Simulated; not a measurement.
# Tb2Ir2O11SeBa4, PBE: a self-consistent calculation at fixed positions

Program: an electronic-structure code (development build), plane waves with its own PAW datasets. The cell is a crystal's, with a point defect. It was generated, and needn't be a real material.

## Input

Lengths are in Å, energies in eV and positions fractional. Keys for the starting density, mixing and convergence are left out.

```yaml
crystal:
  lattice:
    - [-4.358947, 8.818709, 4.400578]
    - [4.310826, 0.030383, 4.291691]
    - [4.403765, 4.463041, -0.062555]
  atoms:
    - { symbol: Tb, position: [0.254801, 0.770976, 0.506683] }
    - { symbol: Tb, position: [0.74676, 0.238198, 0.526799] }
    - { symbol: Ir, position: [0.994392, 0.984524, 0.009891] }
    - { symbol: Ir, position: [0.497634, 0.509266, 0.982399] }
    - { symbol: O, position: [0.376414, 0.631587, 0.231842] }
    - { symbol: O, position: [0.879608, 0.155, 0.212343] }
    - { symbol: O, position: [0.127742, 0.879313, 0.240971] }
    - { symbol: O, position: [0.616191, 0.395905, 0.249974] }
    - { symbol: O, position: [0.115642, 0.851583, 0.78417] }
    - { symbol: O, position: [0.617495, 0.389154, 0.755788] }
    - { symbol: O, position: [0.367806, 0.599316, 0.804941] }
    - { symbol: Se, position: [0.891085, 0.150557, 0.769255] }
    - { symbol: O, position: [0.120405, 0.339618, 0.777343] }
    - { symbol: O, position: [0.609669, 0.877765, 0.784688] }
    - { symbol: O, position: [0.383016, 0.169638, 0.201225] }
    - { symbol: O, position: [0.878458, 0.649433, 0.240275] }
    - { symbol: Ba, position: [0.121926, 0.377019, 0.254471] }
    - { symbol: Ba, position: [0.610548, 0.863516, 0.275156] }
    - { symbol: Ba, position: [0.383068, 0.145003, 0.736927] }
    - { symbol: Ba, position: [0.872366, 0.59886, 0.775293] }
kpoints:
  mp_grid: { grid: [2, 4, 4], shift: [0.5, 0.5, 0.5] }
magnetization:
  spin_polarized: false
scf:
  occupations: { method: fermi_dirac, width: 0.0334 }
  lower_state_search: "off"
hamiltonian:
  pseudopotentials: { kind: paw }
  xc: pbe
total_charge: 1
basis:
  ecutwfc: 420
```

## Result

- Free energy: -79277.0059 eV per cell, -3963.8503 eV per atom (its zero depends on the PAW datasets)
- Energy extrapolated to zero smearing: -79276.8820 eV per cell
- Valence electrons: 193
- k-points at the start of the run: 16
- Spin: not polarised

Electrons near each atom are the smooth valence density's integral over a sphere (radii in Å: Tb 1.40, Ir 1.40, O 0.95, Se 1.40, Ba 1.40). The spheres may overlap, only waves up to 11 Å⁻¹ are summed, and the values aren't ionic charges.

| Atom | Electrons |
|---|---|
| Tb 1 | 16.88 |
| Tb 2 | 17.13 |
| Ir 3 | 16.46 |
| Ir 4 | 16.01 |
| O 5 | 5.52 |
| O 6 | 5.54 |
| O 7 | 5.52 |
| O 8 | 5.51 |
| O 9 | 5.58 |
| O 10 | 5.59 |
| O 11 | 5.62 |
| Se 12 | 16.17 |
| O 13 | 5.54 |
| O 14 | 5.58 |
| O 15 | 5.60 |
| O 16 | 5.59 |
| Ba 17 | 7.32 |
| Ba 18 | 7.30 |
| Ba 19 | 7.29 |
| Ba 20 | 7.37 |

Long-wave Fourier components of the smooth valence density, as its integral over the cell times exp(-iG·r), in electrons:

| h k l | d, Å | Re | Im |
|---|---|---|---|
| 1 0 0 | 10.152 | 5.69 | 5.13 |
| 1 0 1 | 5.364 | -4.63 | 4.17 |
| 0 1 1 | 5.255 | 8.44 | 4.18 |
| 0 1 0 | 5.213 | 3.51 | -7.47 |
| 0 0 1 | 5.135 | 7.15 | 11.8 |
| 2 0 0 | 5.076 | 4.67 | 9.82 |
| 1 1 1 | 5.037 | 3.18 | 13.2 |
| 1 -1 0 | 4.991 | -1.89 | 7.84 |
| 2 0 1 | 4.428 | 45.4 | 5.68 |
| 1 -1 -1 | 4.368 | 59.9 | 7.05 |
| 1 1 0 | 4.349 | 60.3 | -3.42 |
| 1 0 -1 | 4.066 | 9.14 | -4.93 |
| 2 1 1 | 4.016 | 3.37 | 8.09 |
| 2 -1 0 | 3.988 | -8.00 | 2.81 |

This state isn't known to be the ground state.
